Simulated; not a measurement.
# Ru2LiO6Cd3, a composed functional +U: a self-consistent calculation at fixed positions

Program: an electronic-structure code (development build), plane waves with its own PAW datasets. The cell is a known structure type with other elements put in, at an estimated volume. It was generated, and needn't be a real material.

## Input

Lengths are in Å, energies in eV and positions fractional. Keys for the starting density, mixing and convergence are left out.

```yaml
crystal:
  lattice:
    - [2.68030954, 4.63426426, 0.0]
    - [2.68030954, -4.63426426, 0.0]
    - [1.81345447, 0.0, -6.44467118]
  atoms:
    - { symbol: Ru, position: [0.3337, 0.6663, 0.0] }
    - { symbol: Ru, position: [0.6663, 0.3337, 0.0] }
    - { symbol: Li, position: [0.0, 0.0, 0.0] }
    - { symbol: O, position: [0.39, 0.39, 0.848] }
    - { symbol: O, position: [0.61, 0.61, 0.152] }
    - { symbol: O, position: [0.7214, 0.0746, 0.836] }
    - { symbol: O, position: [0.9254, 0.2786, 0.164] }
    - { symbol: O, position: [0.2786, 0.9254, 0.164] }
    - { symbol: O, position: [0.0746, 0.7214, 0.836] }
    - { symbol: Cd, position: [0.8234, 0.1766, 0.5] }
    - { symbol: Cd, position: [0.1766, 0.8234, 0.5] }
    - { symbol: Cd, position: [0.5, 0.5, 0.5] }
kpoints:
  mp_grid: { grid: [4, 4, 3], shift: [0.0, 0.0, 0.5] }
magnetization:
  spin_polarized: false
scf:
  occupations: { method: fermi_dirac }
  lower_state_search: "off"
hamiltonian:
  pseudopotentials: { kind: paw }
  xc:
    exchange: { pbe: { weight: 1.0, kappa: 0.86, mu: 0.1838 } }
    correlation: pbe
  hubbard:
    projectors: all-electron-ortho-atomic
    sites: [{ species: Ru, l: d, u_eff: 1.85 }]
basis:
  ecutwfc: 420
```

## Result

- Free energy: -39970.8340 eV per cell, -3330.9028 eV per atom (its zero depends on the PAW datasets)
- Energy extrapolated to zero smearing: -39970.6859 eV per cell
- Valence electrons: 131
- k-points at the start of the run: 17
- Spin: not polarised

Electrons near each atom are the smooth valence density's integral over a sphere (radii in Å: Ru 1.40, Li 1.40, O 0.95, Cd 1.40). The spheres may overlap, only waves up to 11 Å⁻¹ are summed, and the values aren't ionic charges.

| Atom | Electrons |
|---|---|
| Ru 1 | 15.49 |
| Ru 2 | 15.49 |
| Li 3 | 3.33 |
| O 4 | 5.63 |
| O 5 | 5.63 |
| O 6 | 5.62 |
| O 7 | 5.62 |
| O 8 | 5.62 |
| O 9 | 5.62 |
| Cd 10 | 18.78 |
| Cd 11 | 18.78 |
| Cd 12 | 18.72 |

Eigenvalues of the Hubbard occupation matrices (for one spin):

- Ru 1 4d: 0.39 0.41 0.72 0.84 0.85
- Ru 2 4d: 0.39 0.41 0.72 0.84 0.85

Long-wave Fourier components of the smooth valence density, as its integral over the cell times exp(-iG·r), in electrons:

| h k l | d, Å | Re | Im |
|---|---|---|---|
| 0 0 1 | 6.445 | -5.20 | 0.00 |
| 1 -1 0 | 4.634 | -15.8 | 0.00 |
| 0 1 0 | 4.509 | -12.6 | 0.00 |
| 1 0 0 | 4.509 | -12.6 | 0.00 |
| 0 1 1 | 4.189 | -8.12 | 0.00 |
| 1 0 1 | 4.189 | -8.12 | 0.00 |
| 1 -1 1 | 3.763 | -6.29 | 0.00 |
| 1 -1 -1 | 3.763 | -6.29 | 0.00 |
| 0 1 -1 | 3.341 | -8.17 | 0.00 |
| 1 0 -1 | 3.341 | -8.17 | 0.00 |
| 0 0 2 | 3.222 | 52.3 | 0.00 |
| 0 1 2 | 2.976 | -8.65 | 0.00 |
| 1 0 2 | 2.976 | -8.65 | 0.00 |
| 1 1 1 | 2.656 | -34.7 | 0.00 |

This state isn't known to be the ground state.
